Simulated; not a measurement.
# YTaBa2O6, a composed functional: a self-consistent calculation at fixed positions

Program: an electronic-structure code (development build), plane waves with its own PAW datasets. The cell is strained, with displaced atoms. It was generated, and needn't be a real material.

## Input

Lengths are in Å, energies in eV and positions fractional. Keys for the starting density, mixing and convergence are left out.

```yaml
crystal:
  lattice:
    - [0.025842, 4.242757, 4.362895]
    - [4.325447, 0.017949, 4.370788]
    - [4.345917, 4.27112, -0.002521]
  atoms:
    - { symbol: "Y", position: [0.01099, 0.015697, 0.000639] }
    - { symbol: Ta, position: [0.497699, 0.502939, 0.484596] }
    - { symbol: Ba, position: [0.216113, 0.255432, 0.250853] }
    - { symbol: Ba, position: [0.779994, 0.699682, 0.757394] }
    - { symbol: O, position: [0.755428, 0.258812, 0.22505] }
    - { symbol: O, position: [0.257651, 0.71753, 0.274002] }
    - { symbol: O, position: [0.245208, 0.750254, 0.742548] }
    - { symbol: O, position: [0.724626, 0.265137, 0.735842] }
    - { symbol: O, position: [0.269593, 0.258908, 0.736515] }
    - { symbol: O, position: [0.732452, 0.741798, 0.268883] }
kpoints:
  mp_grid: { grid: [4, 4, 4], shift: [0.0, 0.0, 0.0] }
magnetization:
  spin_polarized: false
scf:
  occupations: { method: gaussian, width: 0.0178 }
  lower_state_search: "off"
hamiltonian:
  pseudopotentials: { kind: paw }
  xc: { exchange: rpw86, correlation: vwn5 }
basis:
  ecutwfc: 420
```

## Result

- Free energy: -29666.5681 eV per cell, -2966.6568 eV per atom (its zero depends on the PAW datasets)
- Energy extrapolated to zero smearing: -29666.5681 eV per cell
- Valence electrons: 80
- k-points at the start of the run: 36
- Spin: not polarised

Electrons near each atom are the smooth valence density's integral over a sphere (radii in Å: Y 1.40, Ta 1.40, Ba 1.40, O 0.95). The spheres may overlap, only waves up to 11 Å⁻¹ are summed, and the values aren't ionic charges.

| Atom | Electrons |
|---|---|
| Y 1 | 9.21 |
| Ta 2 | 11.41 |
| Ba 3 | 7.34 |
| Ba 4 | 7.36 |
| O 5 | 5.78 |
| O 6 | 5.81 |
| O 7 | 5.69 |
| O 8 | 5.73 |
| O 9 | 5.76 |
| O 10 | 5.70 |

Long-wave Fourier components of the smooth valence density, as the integral over the cell of the density times exp(-iG·r), in electrons:

| h k l | d, Å | Re | Im |
|---|---|---|---|
| 0 0 1 | 4.999 | -3.13 | -0.74 |
| 1 1 1 | 4.995 | -3.88 | -2.24 |
| 0 1 0 | 4.967 | -6.37 | -0.98 |
| 1 0 0 | 4.955 | -1.15 | -0.67 |
| 1 1 0 | 4.368 | 15.7 | -2.05 |
| 0 1 1 | 4.323 | 15.7 | -2.10 |
| 1 0 1 | 4.248 | 16.0 | 1.15 |
| 1 2 1 | 3.074 | 9.24 | 2.02 |
| 1 0 -1 | 3.071 | 9.89 | 1.06 |
| 0 1 -1 | 3.049 | 9.76 | -2.24 |
| 1 1 2 | 3.046 | 9.70 | -1.46 |
| 2 1 1 | 3.042 | 9.51 | 0.04 |
| 1 -1 0 | 3.014 | 9.16 | -0.75 |
| 1 1 -1 | 2.628 | 0.93 | -0.42 |

This state isn't known to be the ground state.
